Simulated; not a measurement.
# F9As2, PBEsol: a self-consistent calculation at fixed positions

Program: an electronic-structure code (development build), plane waves with its own PAW datasets. The cell is a crystal's, with a point defect. It was generated, and needn't be a real material.

## Input

Lengths are in Å, energies in eV and positions fractional. Keys for the starting density, mixing and convergence are left out.

```yaml
crystal:
  lattice:
    - [2.859147, 4.975802, -0.001572]
    - [-2.8639, 4.978546, -0.008919]
    - [0.008165, -0.006732, 6.369611]
  atoms:
    - { symbol: F, position: [0.373512, 0.319053, 0.002751] }
    - { symbol: F, position: [0.665544, 0.657846, 0.492232] }
    - { symbol: F, position: [0.345005, 0.330763, 0.501887] }
    - { symbol: F, position: [0.672625, 0.687556, 0.052622] }
    - { symbol: F, position: [0.166372, 0.159415, 0.241513] }
    - { symbol: F, position: [0.839078, 0.312536, 0.756233] }
    - { symbol: F, position: [0.680648, 0.161166, 0.262944] }
    - { symbol: F, position: [0.825429, 0.856585, 0.750946] }
    - { symbol: F, position: [0.331707, 0.855753, 0.761702] }
    - { symbol: As, position: [0.327144, 0.36584, 0.242773] }
    - { symbol: As, position: [0.672035, 0.672093, 0.734884] }
kpoints:
  mp_grid: { grid: [4, 4, 3], shift: [0.5, 0.0, 0.0] }
magnetization:
  spin_polarized: false
scf:
  occupations: { method: gaussian, width: 0.1687 }
  lower_state_search: "off"
hamiltonian:
  pseudopotentials: { kind: paw }
  xc: pbesol
basis:
  ecutwfc: 420
```

## Result

- Free energy: -16823.3541 eV per cell, -1529.3958 eV per atom (its zero depends on the PAW datasets)
- Energy extrapolated to zero smearing: -16823.3142 eV per cell
- Valence electrons: 93
- k-points at the start of the run: 24
- Spin: not polarised

Electrons near each atom are the smooth valence density's integral over a sphere (radii in Å: F 0.96, As 1.40). The spheres may overlap, only waves up to 11 Å⁻¹ are summed, and the values aren't ionic charges.

| Atom | Electrons |
|---|---|
| F 1 | 6.90 |
| F 2 | 6.90 |
| F 3 | 6.78 |
| F 4 | 6.59 |
| F 5 | 6.66 |
| F 6 | 6.65 |
| F 7 | 6.71 |
| F 8 | 6.73 |
| F 9 | 6.73 |
| As 10 | 16.92 |
| As 11 | 17.20 |

Long-wave Fourier components of the smooth valence density, as its integral over the cell times exp(-iG·r), in electrons:

| h k l | d, Å | Re | Im |
|---|---|---|---|
| 0 0 1 | 6.370 | -0.28 | 3.85 |
| 1 1 0 | 4.977 | -19.1 | -3.32 |
| 0 1 0 | 4.963 | -13.2 | -5.33 |
| 1 0 0 | 4.959 | -22.0 | 7.10 |
| 1 1 -1 | 3.926 | -22.8 | -0.69 |
| 0 1 -1 | 3.921 | 32.0 | -2.67 |
| 1 1 1 | 3.918 | 22.5 | 3.14 |
| 1 0 1 | 3.915 | -22.6 | 1.96 |
| 1 0 -1 | 3.911 | 22.7 | -5.19 |
| 0 1 1 | 3.909 | -28.5 | 0.95 |
| 0 0 2 | 3.185 | -26.3 | -4.46 |
| 1 2 0 | 2.872 | 33.9 | -7.97 |
| 2 1 0 | 2.869 | 23.6 | -4.00 |
| 1 -1 0 | 2.861 | 34.1 | 1.91 |

This state isn't known to be the ground state.
